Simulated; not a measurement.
# Fe5Er, RPBE: a self-consistent calculation at fixed positions

Program: an electronic-structure code (development build), plane waves with its own PAW datasets. The cell is a known structure type with other elements put in, then strained and with its atoms displaced. It was generated, and needn't be a real material.

## Input

Lengths are in Å, energies in eV and positions fractional. Keys for the starting density, mixing and convergence are left out.

```yaml
crystal:
  lattice:
    - [2.449028, 4.230282, -0.028228]
    - [-2.451523, 4.231723, -0.009821]
    - [-0.015377, -0.018351, 4.057569]
  atoms:
    - { symbol: Fe, position: [0.504655, 0.494999, 0.501268] }
    - { symbol: Fe, position: [0.492998, 0.001056, 0.49721] }
    - { symbol: Fe, position: [0.995848, 0.526351, 0.502042] }
    - { symbol: Fe, position: [0.342905, 0.321944, 0.990077] }
    - { symbol: Fe, position: [0.66726, 0.663614, 0.998206] }
    - { symbol: Er, position: [0.992725, 0.004505, 0.007816] }
kpoints:
  mp_grid: { grid: [4, 4, 5], shift: [0.0, 0.5, 0.0] }
magnetization:
  spin_polarized: false
scf:
  occupations: { method: fermi_dirac }
  lower_state_search: "off"
hamiltonian:
  pseudopotentials: { kind: paw }
  xc: rpbe
basis:
  ecutwfc: 420
```

## Result

- Free energy: -34522.2720 eV per cell, -5753.7120 eV per atom (its zero depends on the PAW datasets)
- Energy extrapolated to zero smearing: -34521.8049 eV per cell
- Valence electrons: 102
- k-points at the start of the run: 40
- Spin: not polarised

Electrons near each atom are the smooth valence density's integral over a sphere (radii in Å: Fe 1.40, Er 1.40). The spheres may overlap, only waves up to 11 Å⁻¹ are summed, and the values aren't ionic charges.

| Atom | Electrons |
|---|---|
| Fe 1 | 16.00 |
| Fe 2 | 16.01 |
| Fe 3 | 15.98 |
| Fe 4 | 15.94 |
| Fe 5 | 15.94 |
| Er 6 | 20.11 |

Long-wave Fourier components of the smooth valence density, as its integral over the cell times exp(-iG·r), in electrons:

| h k l | d, Å | Re | Im |
|---|---|---|---|
| 0 1 0 | 4.242 | -8.49 | 0.62 |
| 1 0 0 | 4.239 | -9.94 | 1.40 |
| 1 1 0 | 4.231 | -9.11 | 1.52 |
| 0 0 1 | 4.057 | 3.92 | 0.17 |
| 1 0 -1 | 2.948 | 13.3 | 1.83 |
| 1 1 -1 | 2.942 | 14.8 | -0.11 |
| 0 1 1 | 2.935 | 15.2 | -3.83 |
| 0 1 -1 | 2.929 | 14.2 | -0.80 |
| 1 1 1 | 2.915 | 13.6 | -2.07 |
| 1 0 1 | 2.915 | 14.2 | 0.02 |
| 1 -1 0 | 2.450 | 22.5 | -3.61 |
| 1 2 0 | 2.445 | 21.9 | -2.58 |
| 2 1 0 | 2.444 | 22.3 | 2.58 |
| 0 2 0 | 2.121 | 27.3 | -3.91 |

This state isn't known to be the ground state.
